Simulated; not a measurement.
# Pr2Se2Te3, PBE: a self-consistent calculation at fixed positions

Program: an electronic-structure code (development build), plane waves with its own PAW datasets. The cell is a crystal's, with a point defect. It was generated, and needn't be a real material.

## Input

Lengths are in Å, energies in eV and positions fractional. Keys for the starting density, mixing and convergence are left out.

```yaml
crystal:
  lattice:
    - [4.336477, -0.007392, 0.062074]
    - [2.189948, -12.44275, -0.34508]
    - [-0.06222, -0.128367, -4.223194]
  atoms:
    - { symbol: Pr, position: [0.21813, 0.635373, 0.74099] }
    - { symbol: Pr, position: [0.778625, 0.351142, 0.251309] }
    - { symbol: Se, position: [0.301161, 0.422558, 0.735319] }
    - { symbol: Se, position: [0.705227, 0.5912, 0.206224] }
    - { symbol: Te, position: [0.940551, 0.154381, 0.735098] }
    - { symbol: Te, position: [0.610554, 0.848608, 0.74417] }
    - { symbol: Te, position: [0.45287, 0.153336, 0.23919] }
kpoints:
  mp_grid: { grid: [4, 2, 4], shift: [0.5, 0.5, 0.5] }
magnetization:
  spin_polarized: false
scf:
  occupations: { method: fermi_dirac }
  lower_state_search: "off"
hamiltonian:
  pseudopotentials: { kind: paw }
  xc: pbe
basis:
  ecutwfc: 420
```

## Result

- Free energy: -45753.5236 eV per cell, -6536.2177 eV per atom (its zero depends on the PAW datasets)
- Energy extrapolated to zero smearing: -45753.0530 eV per cell
- Valence electrons: 106
- k-points at the start of the run: 16
- Spin: not polarised

Electrons near each atom are the smooth valence density's integral over a sphere (radii in Å: Pr 1.40, Se 1.40, Te 1.40). The spheres may overlap, only waves up to 11 Å⁻¹ are summed, and the values aren't ionic charges.

| Atom | Electrons |
|---|---|
| Pr 1 | 10.42 |
| Pr 2 | 10.41 |
| Se 3 | 15.16 |
| Se 4 | 15.09 |
| Te 5 | 14.10 |
| Te 6 | 13.93 |
| Te 7 | 14.09 |

Long-wave Fourier components of the smooth valence density, as its integral over the cell times exp(-iG·r), in electrons:

| h k l | d, Å | Re | Im |
|---|---|---|---|
| 0 1 0 | 12.422 | -15.7 | -12.2 |
| 0 2 0 | 6.211 | -4.56 | -14.1 |
| 1 1 0 | 4.274 | -6.38 | -1.48 |
| 1 0 0 | 4.267 | -14.3 | 8.81 |
| 0 0 1 | 4.216 | 1.09 | 12.4 |
| 0 3 0 | 4.141 | -19.5 | -0.33 |
| 0 1 1 | 4.068 | -11.1 | 7.33 |
| 0 1 -1 | 3.921 | 6.76 | -3.05 |
| 1 2 0 | 3.848 | -0.92 | -13.9 |
| 1 -1 0 | 3.833 | 5.41 | 12.3 |
| 0 2 1 | 3.591 | -16.2 | -4.26 |
| 0 2 -1 | 3.394 | 18.2 | -3.10 |
| 1 3 0 | 3.274 | -8.49 | -4.35 |
| 1 -2 0 | 3.259 | -3.19 | 2.06 |

This state isn't known to be the ground state.
